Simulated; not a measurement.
# Mg2V4O8, r2SCAN: a self-consistent calculation at fixed positions

Program: an electronic-structure code (development build), plane waves with its own PAW datasets. The cell is a known structure type with other elements put in, at an estimated volume. It was generated, and needn't be a real material.

## Input

Lengths are in Å, energies in eV and positions fractional. Keys for the starting density, mixing and convergence are left out.

```yaml
crystal:
  lattice:
    - [0.0, 4.18203133, 4.18203133]
    - [4.18203133, 0.0, 4.18203133]
    - [4.18203133, 4.18203133, 0.0]
  atoms:
    - { symbol: Mg, position: [0.125, 0.125, 0.125] }
    - { symbol: Mg, position: [0.875, 0.875, 0.875] }
    - { symbol: V, position: [0.5, 0.5, 0.5] }
    - { symbol: V, position: [0.0, 0.5, 0.5] }
    - { symbol: V, position: [0.5, 0.5, 0.0] }
    - { symbol: V, position: [0.5, 0.0, 0.5] }
    - { symbol: O, position: [0.262, 0.262, 0.262] }
    - { symbol: O, position: [0.286, 0.738, 0.738] }
    - { symbol: O, position: [0.262, 0.262, 0.714] }
    - { symbol: O, position: [0.738, 0.286, 0.738] }
    - { symbol: O, position: [0.714, 0.262, 0.262] }
    - { symbol: O, position: [0.738, 0.738, 0.738] }
    - { symbol: O, position: [0.262, 0.714, 0.262] }
    - { symbol: O, position: [0.738, 0.738, 0.286] }
kpoints:
  mp_grid: { grid: [4, 4, 4], shift: [0.0, 0.0, 0.0] }
magnetization:
  spin_polarized: false
scf:
  occupations: { method: fermi_dirac }
  lower_state_search: "off"
hamiltonian:
  pseudopotentials: { kind: paw }
  xc: r2scan
basis:
  ecutwfc: 500
```

## Result

- Free energy: -20084.2332 eV per cell, -1434.5881 eV per atom (its zero depends on the PAW datasets)
- Energy extrapolated to zero smearing: -20083.9807 eV per cell
- Valence electrons: 120
- k-points at the start of the run: 8
- Spin: not polarised

Electrons near each atom are the smooth valence density's integral over a sphere (radii in Å: Mg 1.40, V 1.40, O 0.95). The spheres may overlap, only waves up to 11 Å⁻¹ are summed, and the values aren't ionic charges.

| Atom | Electrons |
|---|---|
| Mg 1 | 9.68 |
| Mg 2 | 9.68 |
| V 3 | 13.00 |
| V 4 | 13.00 |
| V 5 | 13.00 |
| V 6 | 13.00 |
| O 7 | 5.82 |
| O 8 | 5.82 |
| O 9 | 5.82 |
| O 10 | 5.82 |
| O 11 | 5.82 |
| O 12 | 5.82 |
| O 13 | 5.82 |
| O 14 | 5.82 |

Long-wave Fourier components of the smooth valence density, as its integral over the cell times exp(-iG·r), in electrons:

| h k l | d, Å | Re | Im |
|---|---|---|---|
| 0 0 1 | 4.829 | -14.2 | 0.00 |
| 0 1 0 | 4.829 | -14.2 | 0.00 |
| 1 0 0 | 4.829 | -14.2 | 0.00 |
| 1 1 1 | 4.829 | 14.2 | 0.00 |
| 1 2 1 | 2.957 | -14.8 | 0.00 |
| 2 1 1 | 2.957 | -14.8 | 0.00 |
| 0 1 -1 | 2.957 | 14.8 | 0.00 |
| 1 0 -1 | 2.957 | 14.8 | 0.00 |
| 1 1 2 | 2.957 | -14.8 | 0.00 |
| 1 -1 0 | 2.957 | 14.8 | 0.00 |
| 0 1 2 | 2.522 | -22.6 | 0.00 |
| 0 2 1 | 2.522 | -22.6 | 0.00 |
| 1 0 2 | 2.522 | -22.6 | 0.00 |
| 1 1 -1 | 2.522 | 22.6 | 0.00 |

This state isn't known to be the ground state.
